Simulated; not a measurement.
# Pt4Ba2Hg8, PBEsol: a self-consistent calculation at fixed positions

Program: an electronic-structure code (development build), plane waves with its own PAW datasets. The cell is a known structure type with other elements put in, then strained and with its atoms displaced. It was generated, and needn't be a real material.

## Input

Lengths are in Å, energies in eV and positions fractional. Keys for the starting density, mixing and convergence are left out.

```yaml
crystal:
  lattice:
    - [8.491101, 0.152565, 0.097618]
    - [0.152565, 8.837678, 0.051287]
    - [0.052032, 0.027337, 4.515816]
  atoms:
    - { symbol: Pt, position: [0.283903, 0.280571, 0.999364] }
    - { symbol: Pt, position: [0.221793, 0.773335, 0.50348] }
    - { symbol: Pt, position: [0.725604, 0.728258, 0.003287] }
    - { symbol: Pt, position: [0.783822, 0.229167, 0.501166] }
    - { symbol: Ba, position: [0.989444, 0.001429, 0.999007] }
    - { symbol: Ba, position: [0.499041, 0.499514, 0.517136] }
    - { symbol: Hg, position: [0.846812, 0.412388, 0.976466] }
    - { symbol: Hg, position: [0.09253, 0.334861, 0.507071] }
    - { symbol: Hg, position: [0.156134, 0.591177, 0.989147] }
    - { symbol: Hg, position: [0.904565, 0.660962, 0.519192] }
    - { symbol: Hg, position: [0.34537, 0.09589, 0.515416] }
    - { symbol: Hg, position: [0.589618, 0.158498, 0.9904] }
    - { symbol: Hg, position: [0.657343, 0.902901, 0.493004] }
    - { symbol: Hg, position: [0.415121, 0.834554, 0.998581] }
kpoints:
  mp_grid: { grid: [2, 2, 4], shift: [0.5, 0.5, 0.5] }
magnetization:
  spin_polarized: false
scf:
  occupations: { method: fermi_dirac, width: 0.1057 }
  lower_state_search: "off"
hamiltonian:
  pseudopotentials: { kind: paw }
  xc: pbesol
basis:
  ecutwfc: 420
```

## Result

- Free energy: -170609.0483 eV per cell, -12186.3606 eV per atom (its zero depends on the PAW datasets)
- Energy extrapolated to zero smearing: -170608.9372 eV per cell
- Valence electrons: 252
- k-points at the start of the run: 8
- Spin: not polarised

Electrons near each atom are the smooth valence density's integral over a sphere (radii in Å: Pt 1.40, Ba 1.40, Hg 1.40). The spheres may overlap, only waves up to 11 Å⁻¹ are summed, and the values aren't ionic charges.

| Atom | Electrons |
|---|---|
| Pt 1 | 16.89 |
| Pt 2 | 16.85 |
| Pt 3 | 16.93 |
| Pt 4 | 16.87 |
| Ba 5 | 7.33 |
| Ba 6 | 7.33 |
| Hg 7 | 18.58 |
| Hg 8 | 18.60 |
| Hg 9 | 18.57 |
| Hg 10 | 18.61 |
| Hg 11 | 18.57 |
| Hg 12 | 18.58 |
| Hg 13 | 18.59 |
| Hg 14 | 18.58 |

Long-wave Fourier components of the smooth valence density, as its integral over the cell times exp(-iG·r), in electrons:

| h k l | d, Å | Re | Im |
|---|---|---|---|
| 0 1 0 | 8.833 | -1.56 | 0.66 |
| 1 0 0 | 8.486 | -0.23 | 1.31 |
| 1 1 0 | 6.229 | -49.9 | 0.89 |
| 1 -1 0 | 6.015 | -45.2 | 1.88 |
| 0 0 1 | 4.515 | 0.02 | 8.88 |
| 0 2 0 | 4.417 | -46.6 | 0.63 |
| 2 0 0 | 4.243 | -37.9 | 3.48 |
| 0 1 1 | 4.038 | -14.8 | -2.30 |
| 1 0 1 | 4.024 | -16.6 | 2.50 |
| 0 1 -1 | 4.002 | -18.1 | 4.29 |
| 1 2 0 | 3.975 | -0.14 | 0.35 |
| 1 0 -1 | 3.949 | -17.0 | -1.77 |
| 2 1 0 | 3.878 | 5.49 | -2.51 |
| 1 -2 0 | 3.863 | 2.25 | 1.05 |

This state isn't known to be the ground state.
